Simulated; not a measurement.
# Li2SnAg, r2SCAN: a self-consistent calculation at fixed positions

Program: an electronic-structure code (development build), plane waves with its own PAW datasets. The cell is a slab in vacuum. It was generated, and needn't be a real material.

## Input

Lengths are in Å, energies in eV and positions fractional. Keys for the starting density, mixing and convergence are left out.

```yaml
crystal:
  lattice:
    - [4.613718, 0.0, 0.0]
    - [-2.305771, -3.995111, 0.0]
    - [0.0, 0.0, 19.83541947]
  atoms:
    - { symbol: Li, position: [0.388665, 0.547159, 0.57147365] }
    - { symbol: Li, position: [0.11322, 0.881255, 0.47201972] }
    - { symbol: Sn, position: [0.492268, 0.575348, 0.42852636] }
    - { symbol: Ag, position: [0.809684, 0.251904, 0.50290575] }
kpoints:
  mp_grid: { grid: [5, 5, 1], shift: [0.0, 0.0, 0.0] }
magnetization:
  spin_polarized: false
scf:
  occupations: { method: fermi_dirac }
  lower_state_search: "off"
hamiltonian:
  pseudopotentials: { kind: paw }
  xc: r2scan
efield:
  axis: 3
  dipole_correction: true
basis:
  ecutwfc: 500
```

## Result

- Free energy: -14051.9180 eV per cell, -3512.9795 eV per atom (its zero depends on the PAW datasets)
- Energy extrapolated to zero smearing: -14051.8853 eV per cell
- Valence electrons: 39
- k-points at the start of the run: 13
- Spin: not polarised

Electrons near each atom are the smooth valence density's integral over a sphere (radii in Å: Li 1.40, Sn 1.40, Ag 1.40). The spheres may overlap, only waves up to 11 Å⁻¹ are summed, and the values aren't ionic charges.

| Atom | Electrons |
|---|---|
| Li 1 | 2.43 |
| Li 2 | 2.79 |
| Sn 3 | 12.14 |
| Ag 4 | 18.04 |

Long-wave Fourier components of the smooth valence density, as its integral over the cell times exp(-iG·r), in electrons:

| h k l | d, Å | Re | Im |
|---|---|---|---|
| 0 0 1 | 19.835 | -36.8 | -4.95 |
| 0 0 2 | 9.918 | 30.9 | 8.49 |
| 0 0 3 | 6.612 | -23.0 | -9.78 |
| 0 0 4 | 4.959 | 15.2 | 8.82 |
| 1 0 0 | 3.996 | -4.41 | 10.8 |
| 0 1 0 | 3.995 | -9.46 | -8.33 |
| 1 -1 0 | 3.995 | -3.95 | 9.85 |
| 0 0 5 | 3.967 | -8.83 | -6.25 |
| 1 0 1 | 3.917 | 3.10 | -7.39 |
| 1 0 -1 | 3.917 | 3.42 | -14.3 |
| 0 1 1 | 3.917 | 10.6 | 11.5 |
| 0 1 -1 | 3.917 | 6.12 | 6.05 |
| 1 -1 1 | 3.916 | 5.85 | -12.7 |
| 1 -1 -1 | 3.916 | 3.90 | -5.61 |

This state isn't known to be the ground state.
